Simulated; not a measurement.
# BaCl5, PBE: a self-consistent calculation at fixed positions

Program: an electronic-structure code (development build), plane waves with its own PAW datasets. The system is an isolated atom, molecule or cluster in a periodic box.

## Input

Lengths are in Å, energies in eV and positions fractional. Keys for the starting density, mixing and convergence are left out.

```yaml
crystal:
  lattice:
    - [13.150978, 0.0, 0.0]
    - [0.0, 13.150978, 0.0]
    - [0.0, 0.0, 13.150978]
  atoms:
    - { symbol: Ba, position: [0.5, 0.5, 0.5], spin: 0.1667 }
    - { symbol: Cl, position: [0.721274135, 0.5, 0.5], spin: 0.1667 }
    - { symbol: Cl, position: [0.389362933, 0.691629022, 0.5], spin: 0.1667 }
    - { symbol: Cl, position: [0.389362933, 0.308370978, 0.5], spin: 0.1667 }
    - { symbol: Cl, position: [0.5, 0.5, 0.721274135], spin: 0.1667 }
    - { symbol: Cl, position: [0.5, 0.5, 0.278725865], spin: 0.1667 }
kpoints:
  mp_grid: { grid: [1, 1, 1], shift: [0.0, 0.0, 0.0] }
magnetization:
  spin_polarized: true
scf:
  occupations: { method: fermi_dirac, width: 0.0113 }
hamiltonian:
  pseudopotentials: { kind: paw }
  xc: pbe
basis:
  ecutwfc: 420
```

## Result

- Free energy: -11349.8487 eV per cell, -1891.6415 eV per atom (its zero depends on the PAW datasets)
- Energy extrapolated to zero smearing: -11349.8477 eV per cell
- Valence electrons: 45
- k-points at the start of the run: 1
- Spin: collinear
- Total spin moment of the cell: about 3.0 μB

Electrons near each atom are the smooth valence density's integral over a sphere (radii in Å: Ba 1.40, Cl 1.28). The spheres may overlap, only waves up to 11 Å⁻¹ are summed, and the values aren't ionic charges. The spin moments are the program's own, from other spheres that don't overlap.

| Atom | Electrons | Spin moment, μB |
|---|---|---|
| Ba 1 | 7.40 | 0.00 |
| Cl 2 | 5.99 | 0.52 |
| Cl 3 | 5.99 | 0.52 |
| Cl 4 | 5.99 | 0.52 |
| Cl 5 | 5.99 | 0.53 |
| Cl 6 | 5.99 | 0.53 |

Long-wave Fourier components of the smooth valence density, as its integral over the cell times exp(-iG·r), in electrons:

| h k l | d, Å | Re | Im |
|---|---|---|---|
| 0 0 1 | 13.151 | -31.9 | 0.00 |
| 0 1 0 | 13.151 | -34.3 | 0.00 |
| 1 0 0 | 13.151 | -34.3 | -2.03 |
| 0 1 1 | 9.299 | 22.0 | 0.00 |
| 0 1 -1 | 9.299 | 22.0 | 0.00 |
| 1 0 1 | 9.299 | 22.0 | 1.96 |
| 1 0 -1 | 9.299 | 22.0 | 1.96 |
| 1 1 0 | 9.299 | 26.3 | -3.45 |
| 1 -1 0 | 9.299 | 26.3 | -3.45 |
| 1 1 1 | 7.593 | -14.8 | 3.32 |
| 1 1 -1 | 7.593 | -14.8 | 3.32 |
| 1 -1 1 | 7.593 | -14.8 | 3.32 |
| 1 -1 -1 | 7.593 | -14.8 | 3.32 |
| 0 0 2 | 6.575 | 14.4 | 0.00 |

This state isn't known to be the ground state.
